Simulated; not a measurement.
# N2Ag2O2C2, r2SCAN: a self-consistent calculation at fixed positions

Program: an electronic-structure code (development build), plane waves with its own PAW datasets. The cell is strained, with displaced atoms. It was generated, and needn't be a real material.

## Input

Lengths are in Å, energies in eV and positions fractional. Keys for the starting density, mixing and convergence are left out.

```yaml
crystal:
  lattice:
    - [5.341765, 0.065051, -0.062091]
    - [0.075737, 6.212744, 0.026158]
    - [-0.038754, 0.014023, 3.318324]
  atoms:
    - { symbol: "N", position: [0.790478, 0.251182, 0.221324] }
    - { symbol: "N", position: [0.212536, 0.749251, 0.788986] }
    - { symbol: Ag, position: [0.993858, 0.003633, 0.986693] }
    - { symbol: Ag, position: [0.994822, 0.503248, 0.005603] }
    - { symbol: O, position: [0.38263, 0.248915, 0.436133] }
    - { symbol: O, position: [0.621017, 0.752935, 0.566559] }
    - { symbol: C, position: [0.577628, 0.255086, 0.315109] }
    - { symbol: C, position: [0.417181, 0.749617, 0.663251] }
kpoints:
  mp_grid: { grid: [4, 3, 5], shift: [0.0, 0.0, 0.0] }
magnetization:
  spin_polarized: false
scf:
  occupations: { method: fermi_dirac }
  lower_state_search: "off"
hamiltonian:
  pseudopotentials: { kind: paw }
  xc: r2scan
basis:
  ecutwfc: 500
```

## Result

- Free energy: -17614.6050 eV per cell, -2201.8256 eV per atom (its zero depends on the PAW datasets)
- Energy extrapolated to zero smearing: -17614.6050 eV per cell
- Valence electrons: 68
- k-points at the start of the run: 31
- Spin: not polarised

Electrons near each atom are the smooth valence density's integral over a sphere (radii in Å: N 1.02, Ag 1.40, O 0.95, C 1.06). The spheres may overlap, only waves up to 11 Å⁻¹ are summed, and the values aren't ionic charges.

| Atom | Electrons |
|---|---|
| N 1 | 5.53 |
| N 2 | 5.52 |
| Ag 3 | 18.18 |
| Ag 4 | 18.14 |
| O 5 | 6.13 |
| O 6 | 6.10 |
| C 7 | 5.99 |
| C 8 | 5.92 |

Long-wave Fourier components of the smooth valence density, as its integral over the cell times exp(-iG·r), in electrons:

| h k l | d, Å | Re | Im |
|---|---|---|---|
| 0 1 0 | 6.211 | -0.03 | -0.04 |
| 1 0 0 | 5.340 | 21.6 | 1.16 |
| 1 1 0 | 4.099 | 3.64 | 0.09 |
| 1 -1 0 | 4.001 | -3.64 | 0.09 |
| 0 0 1 | 3.318 | 17.7 | 0.53 |
| 0 2 0 | 3.106 | 5.38 | -0.87 |
| 0 1 1 | 2.937 | -13.8 | 1.54 |
| 0 1 -1 | 2.916 | 13.4 | -1.57 |
| 1 0 -1 | 2.848 | 26.3 | 0.13 |
| 1 0 1 | 2.789 | 36.8 | 1.35 |
| 1 2 0 | 2.714 | 31.0 | -0.34 |
| 2 0 0 | 2.670 | 19.9 | 1.78 |
| 1 -2 0 | 2.656 | 31.0 | 1.97 |
| 1 1 -1 | 2.594 | 1.87 | -1.06 |

This state isn't known to be the ground state.
